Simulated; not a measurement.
# O4Fe2Na2, a composed functional: a self-consistent calculation at fixed positions

Program: an electronic-structure code (development build), plane waves with its own PAW datasets. The cell is a known structure type with other elements put in, at an estimated volume. It was generated, and needn't be a real material.

## Input

Lengths are in Å, energies in eV and positions fractional. Keys for the starting density, mixing and convergence are left out.

```yaml
crystal:
  lattice:
    - [3.29052621, 0.0, 0.0]
    - [1.64526311, -7.51653052, 0.0]
    - [0.0, 0.0, -3.57794055]
  atoms:
    - { symbol: O, position: [0.942, 0.116, 0.75] }
    - { symbol: O, position: [0.058, 0.884, 0.25] }
    - { symbol: O, position: [0.181, 0.638, 0.75] }
    - { symbol: O, position: [0.819, 0.362, 0.25] }
    - { symbol: Fe, position: [0.062, 0.876, 0.75] }
    - { symbol: Fe, position: [0.938, 0.124, 0.25] }
    - { symbol: Na, position: [0.32, 0.36, 0.75] }
    - { symbol: Na, position: [0.68, 0.64, 0.25] }
kpoints:
  mp_grid: { grid: [6, 3, 5], shift: [0.0, 0.5, 0.5] }
magnetization:
  spin_polarized: false
scf:
  occupations: { method: fermi_dirac }
  lower_state_search: "off"
hamiltonian:
  pseudopotentials: { kind: paw }
  xc: { exchange: r2scan, correlation: pbe }
basis:
  ecutwfc: 500
```

## Result

- Free energy: -14220.2941 eV per cell, -1777.5368 eV per atom (its zero depends on the PAW datasets)
- Energy extrapolated to zero smearing: -14220.1287 eV per cell
- Valence electrons: 74
- k-points at the start of the run: 30
- Spin: not polarised

Electrons near each atom are the smooth valence density's integral over a sphere (radii in Å: O 0.95, Fe 1.40, Na 1.40). The spheres may overlap, only waves up to 11 Å⁻¹ are summed, and the values aren't ionic charges.

| Atom | Electrons |
|---|---|
| O 1 | 5.88 |
| O 2 | 5.88 |
| O 3 | 5.66 |
| O 4 | 5.66 |
| Fe 5 | 17.38 |
| Fe 6 | 17.38 |
| Na 7 | 8.57 |
| Na 8 | 8.57 |

Long-wave Fourier components of the smooth valence density, as its integral over the cell times exp(-iG·r), in electrons:

| h k l | d, Å | Re | Im |
|---|---|---|---|
| 0 1 0 | 7.516 | 11.5 | 0.00 |
| 0 2 0 | 3.758 | -2.93 | 0.00 |
| 0 1 1 | 3.231 | -6.96 | 0.00 |
| 0 1 -1 | 3.231 | 6.96 | 0.00 |
| 1 0 0 | 3.214 | 28.4 | 0.00 |
| 1 1 0 | 3.214 | 28.4 | 0.00 |
| 1 2 0 | 2.751 | 16.5 | 0.00 |
| 1 -1 0 | 2.751 | 16.5 | 0.00 |
| 0 2 1 | 2.591 | -17.2 | 0.00 |
| 0 2 -1 | 2.591 | 17.2 | 0.00 |
| 0 3 0 | 2.506 | -1.04 | 0.00 |
| 1 0 1 | 2.391 | 22.4 | 0.00 |
| 1 0 -1 | 2.391 | -22.4 | 0.00 |
| 1 1 1 | 2.391 | -22.4 | 0.00 |

This state isn't known to be the ground state.
